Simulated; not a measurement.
# Y3Ga3Mg3, r2SCAN: a self-consistent calculation at fixed positions

Program: an electronic-structure code (development build), plane waves with its own PAW datasets. The cell matches entry 2216819 of the Crystallography Open Database, at 1.017 times its volume per atom.

## Input

Lengths are in Å, energies in eV and positions fractional. Keys for the starting density, mixing and convergence are left out.

```yaml
crystal:
  lattice:
    - [3.655402, 6.331339, 0.0]
    - [-3.655402, 6.331339, 0.0]
    - [0.0, 0.0, 4.445983]
  atoms:
    - { symbol: "Y", position: [0.57308, 0.42692, 0.5] }
    - { symbol: "Y", position: [0.42692, 0.0, 0.5] }
    - { symbol: "Y", position: [0.0, 0.57308, 0.5] }
    - { symbol: Ga, position: [0.3333, 0.3334, 0.0] }
    - { symbol: Ga, position: [0.6667, 0.6666, 0.0] }
    - { symbol: Ga, position: [0.0, 0.0, 0.5] }
    - { symbol: Mg, position: [0.2443, 0.7557, 0.0] }
    - { symbol: Mg, position: [0.7557, 0.0, 0.0] }
    - { symbol: Mg, position: [0.0, 0.2443, 0.0] }
kpoints:
  mp_grid: { grid: [3, 3, 4], shift: [0.0, 0.0, 0.0] }
magnetization:
  spin_polarized: false
scf:
  occupations: { method: tetrahedron }
  lower_state_search: "off"
hamiltonian:
  pseudopotentials: { kind: paw }
  xc: r2scan
basis:
  ecutwfc: 500
```

## Result

- Free energy: -28734.3888 eV per cell, -3192.7099 eV per atom (its zero depends on the PAW datasets)
- Valence electrons: 102
- k-points at the start of the run: 12
- Spin: not polarised

Electrons near each atom are the smooth valence density's integral over a sphere (radii in Å: Y 1.40, Ga 1.40, Mg 1.40). The spheres may overlap, only waves up to 11 Å⁻¹ are summed, and the values aren't ionic charges.

| Atom | Electrons |
|---|---|
| Y 1 | 8.79 |
| Y 2 | 8.79 |
| Y 3 | 8.79 |
| Ga 4 | 12.14 |
| Ga 5 | 12.14 |
| Ga 6 | 12.08 |
| Mg 7 | 8.97 |
| Mg 8 | 8.97 |
| Mg 9 | 8.97 |

Long-wave Fourier components of the smooth valence density, as its integral over the cell times exp(-iG·r), in electrons:

| h k l | d, Å | Re | Im |
|---|---|---|---|
| 0 1 0 | 6.331 | 2.49 | 0.00 |
| 1 0 0 | 6.331 | 2.50 | 0.00 |
| 1 1 0 | 6.331 | 2.50 | 0.00 |
| 0 0 1 | 4.446 | 13.4 | 0.00 |
| 1 -1 0 | 3.655 | 15.8 | 4.17 |
| 1 2 0 | 3.655 | 15.8 | 4.17 |
| 2 1 0 | 3.655 | 15.8 | -4.17 |
| 0 1 1 | 3.639 | -6.91 | 0.00 |
| 0 1 -1 | 3.639 | -6.91 | 0.00 |
| 1 0 1 | 3.639 | -6.90 | 0.00 |
| 1 0 -1 | 3.639 | -6.90 | 0.00 |
| 1 1 1 | 3.639 | -6.90 | 0.00 |
| 1 1 -1 | 3.639 | -6.90 | 0.00 |
| 0 2 0 | 3.166 | 4.89 | 0.00 |

This state isn't known to be the ground state.
